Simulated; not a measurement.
# Sm3In, r2SCAN: a self-consistent calculation at fixed positions

Program: an electronic-structure code (development build), plane waves with its own PAW datasets. The cell matches entry 1539139 of the Crystallography Open Database, at 0.972 times its volume per atom.

## Input

Lengths are in Å, energies in eV and positions fractional. Keys for the starting density, mixing and convergence are left out.

```yaml
crystal:
  lattice:
    - [4.85306288, 0.0, 0.0]
    - [0.0, 4.85306288, 0.0]
    - [0.0, 0.0, 4.85306288]
  atoms:
    - { symbol: Sm, position: [0.0, 0.5, 0.5] }
    - { symbol: Sm, position: [0.5, 0.0, 0.5] }
    - { symbol: Sm, position: [0.5, 0.5, 0.0] }
    - { symbol: In, position: [0.0, 0.0, 0.0] }
kpoints:
  mp_grid: { grid: [4, 4, 4], shift: [0.0, 0.0, 0.0] }
magnetization:
  spin_polarized: true
scf:
  occupations: { method: fermi_dirac }
hamiltonian:
  pseudopotentials: { kind: paw }
  xc: r2scan
basis:
  ecutwfc: 500
```

## Result

- Free energy: -30387.8036 eV per cell, -7596.9509 eV per atom (its zero depends on the PAW datasets)
- Energy extrapolated to zero smearing: -30387.6859 eV per cell
- Valence electrons: 61
- k-points at the start of the run: 36 (the crystal's symmetry wasn't imposed)
- Spin: collinear
- Total spin moment of the cell: about 18.8 μB

Electrons near each atom are the smooth valence density's integral over a sphere (radii in Å: Sm 1.40, In 1.40). The spheres may overlap, only waves up to 11 Å⁻¹ are summed, and the values aren't ionic charges. The spin moments are the program's own, from other spheres that don't overlap.

| Atom | Electrons | Spin moment, μB |
|---|---|---|
| Sm 1 | 13.83 | 5.96 |
| Sm 2 | 13.83 | 5.96 |
| Sm 3 | 13.83 | 5.96 |
| In 4 | 11.58 | -0.14 |

Long-wave Fourier components of the smooth valence density, as its integral over the cell times exp(-iG·r), in electrons:

| h k l | d, Å | Re | Im |
|---|---|---|---|
| 0 0 1 | 4.853 | -1.80 | 0.00 |
| 0 1 0 | 4.853 | -1.80 | 0.00 |
| 1 0 0 | 4.853 | -1.80 | 0.00 |
| 0 1 1 | 3.432 | -1.26 | 0.00 |
| 0 1 -1 | 3.432 | -1.27 | 0.00 |
| 1 0 1 | 3.432 | -1.26 | 0.00 |
| 1 0 -1 | 3.432 | -1.27 | 0.00 |
| 1 1 0 | 3.432 | -1.27 | 0.00 |
| 1 -1 0 | 3.432 | -1.26 | 0.00 |
| 1 1 1 | 2.802 | 31.4 | 0.00 |
| 1 1 -1 | 2.802 | 31.4 | 0.00 |
| 1 -1 1 | 2.802 | 31.4 | 0.00 |
| 1 -1 -1 | 2.802 | 31.4 | 0.00 |
| 0 0 2 | 2.426 | 26.8 | 0.00 |

This state isn't known to be the ground state. An open f shell has many self-consistent states, and a run often ends in a higher one.
